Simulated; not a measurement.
# Ga4Ag4, a composed functional: a self-consistent calculation at fixed positions

Program: an electronic-structure code (development build), plane waves with its own PAW datasets. The cell is a slab in vacuum. It was generated, and needn't be a real material.

## Input

Lengths are in Å, energies in eV and positions fractional. Keys for the starting density, mixing and convergence are left out.

```yaml
crystal:
  lattice:
    - [3.154587, 0.0, 0.0]
    - [0.087969, 4.285636, 0.0]
    - [0.0, 0.0, 23.70385569]
  atoms:
    - { symbol: Ga, position: [0.484123, 0.265025, 0.36861467] }
    - { symbol: Ga, position: [0.502714, 0.725641, 0.45847902] }
    - { symbol: Ga, position: [0.528283, 0.226161, 0.54802145] }
    - { symbol: Ga, position: [0.64298, 0.786513, 0.64140855] }
    - { symbol: Ag, position: [0.042336, 0.783346, 0.35859145] }
    - { symbol: Ag, position: [0.999189, 0.224084, 0.4490379] }
    - { symbol: Ag, position: [0.056982, 0.783273, 0.54349926] }
    - { symbol: Ag, position: [0.128389, 0.316174, 0.63713828] }
kpoints:
  mp_grid: { grid: [6, 4, 1], shift: [0.0, 0.0, 0.0] }
magnetization:
  spin_polarized: false
scf:
  occupations: { method: gaussian, width: 0.1253 }
  lower_state_search: "off"
hamiltonian:
  pseudopotentials: { kind: paw }
  xc:
    exchange: { pbe: { weight: 1.0, kappa: 0.868, mu: 0.1495 } }
    correlation: pbe
efield:
  axis: 3
  dipole_correction: true
basis:
  ecutwfc: 420
```

## Result

- Free energy: -45141.7852 eV per cell, -5642.7231 eV per atom (its zero depends on the PAW datasets)
- Energy extrapolated to zero smearing: -45141.7769 eV per cell
- Valence electrons: 128
- k-points at the start of the run: 14
- Spin: not polarised

Electrons near each atom are the smooth valence density's integral over a sphere (radii in Å: Ga 1.40, Ag 1.40). The spheres may overlap, only waves up to 11 Å⁻¹ are summed, and the values aren't ionic charges.

| Atom | Electrons |
|---|---|
| Ga 1 | 12.22 |
| Ga 2 | 12.25 |
| Ga 3 | 12.29 |
| Ga 4 | 12.02 |
| Ag 5 | 18.13 |
| Ag 6 | 18.40 |
| Ag 7 | 18.41 |
| Ag 8 | 18.22 |

Long-wave Fourier components of the smooth valence density, as its integral over the cell times exp(-iG·r), in electrons:

| h k l | d, Å | Re | Im |
|---|---|---|---|
| 0 0 1 | 23.704 | -102 | -0.14 |
| 0 0 2 | 11.852 | 41.6 | 0.61 |
| 0 0 3 | 7.901 | 12.8 | -1.26 |
| 0 0 4 | 5.926 | -31.1 | 1.46 |
| 0 0 5 | 4.741 | 13.2 | -0.67 |
| 0 1 0 | 4.286 | 4.04 | 0.59 |
| 0 1 1 | 4.217 | -0.69 | -3.45 |
| 0 1 -1 | 4.217 | -7.64 | 3.71 |
| 0 1 2 | 4.030 | 2.21 | 2.87 |
| 0 1 -2 | 4.030 | 6.53 | -4.92 |
| 0 0 6 | 3.951 | 15.0 | -0.97 |
| 0 1 3 | 3.767 | -8.57 | -0.53 |
| 0 1 -3 | 3.767 | 0.10 | 0.05 |
| 0 1 4 | 3.473 | 14.9 | -0.56 |

This state isn't known to be the ground state.
